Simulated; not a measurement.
# O8Sr4Pr2, LDA: a self-consistent calculation at fixed positions

Program: an electronic-structure code (development build), plane waves with its own PAW datasets. The cell is disordered. It was generated, and needn't be a real material.

## Input

Lengths are in Å, energies in eV and positions fractional. Keys for the starting density, mixing and convergence are left out.

```yaml
crystal:
  lattice:
    - [5.705423, 0.093419, -0.304205]
    - [-0.161741, 5.976279, 0.01906]
    - [0.100198, -0.762087, 7.302111]
  atoms:
    - { symbol: O, position: [0.311022, 0.369739, 0.697291] }
    - { symbol: O, position: [0.838207, 0.194423, 0.220822] }
    - { symbol: O, position: [0.588098, 0.020368, 0.012588] }
    - { symbol: O, position: [0.925509, 0.868542, 0.519462] }
    - { symbol: Sr, position: [0.971399, 0.457071, 0.493379] }
    - { symbol: Sr, position: [0.61443, 0.633275, 0.857773] }
    - { symbol: Sr, position: [0.154159, 0.942866, 0.833602] }
    - { symbol: Sr, position: [0.652766, 0.1149, 0.698516] }
    - { symbol: Pr, position: [0.392337, 0.150685, 0.302633] }
    - { symbol: Pr, position: [0.117105, 0.467766, 0.021821] }
    - { symbol: O, position: [0.075268, 0.850525, 0.231834] }
    - { symbol: O, position: [0.756495, 0.551565, 0.208433] }
    - { symbol: O, position: [0.701155, 0.313113, 0.042731] }
    - { symbol: O, position: [0.785561, 0.960945, 0.332029] }
kpoints:
  mp_grid: { grid: [3, 3, 3], shift: [0.5, 0.0, 0.5] }
magnetization:
  spin_polarized: false
scf:
  occupations: { method: cold, width: 0.0231 }
  lower_state_search: "off"
hamiltonian:
  pseudopotentials: { kind: paw }
  xc: lda
basis:
  ecutwfc: 420
```

## Result

- Free energy: -31712.3181 eV per cell, -2265.1656 eV per atom (its zero depends on the PAW datasets)
- Energy extrapolated to zero smearing: -31712.3172 eV per cell
- Valence electrons: 114
- k-points at the start of the run: 14
- Spin: not polarised

Electrons near each atom are the smooth valence density's integral over a sphere (radii in Å: O 0.95, Sr 1.40, Pr 1.40). The spheres may overlap, only waves up to 11 Å⁻¹ are summed, and the values aren't ionic charges.

| Atom | Electrons |
|---|---|
| O 1 | 5.53 |
| O 2 | 5.45 |
| O 3 | 5.52 |
| O 4 | 5.48 |
| Sr 5 | 8.18 |
| Sr 6 | 8.24 |
| Sr 7 | 8.15 |
| Sr 8 | 8.27 |
| Pr 9 | 10.41 |
| Pr 10 | 10.50 |
| O 11 | 5.39 |
| O 12 | 5.42 |
| O 13 | 5.47 |
| O 14 | 5.37 |

Long-wave Fourier components of the smooth valence density, as its integral over the cell times exp(-iG·r), in electrons:

| h k l | d, Å | Re | Im |
|---|---|---|---|
| 0 0 1 | 7.298 | 9.80 | -8.02 |
| 0 1 0 | 5.947 | 5.04 | -12.2 |
| 1 0 0 | 5.709 | 7.27 | 12.1 |
| 0 1 -1 | 4.858 | -2.43 | 3.80 |
| 1 0 -1 | 4.592 | -15.5 | 7.59 |
| 1 0 1 | 4.407 | -0.06 | -8.89 |
| 0 1 1 | 4.397 | -10.9 | -4.53 |
| 1 -1 0 | 4.150 | -6.54 | -7.55 |
| 1 1 0 | 4.088 | -6.62 | 13.8 |
| 1 1 -1 | 3.729 | 4.33 | -11.0 |
| 1 -1 1 | 3.671 | -15.0 | 7.71 |
| 0 0 2 | 3.649 | -8.10 | 1.23 |
| 1 -1 -1 | 3.547 | -0.99 | -4.34 |
| 1 1 1 | 3.423 | 4.18 | -6.63 |

This state isn't known to be the ground state.
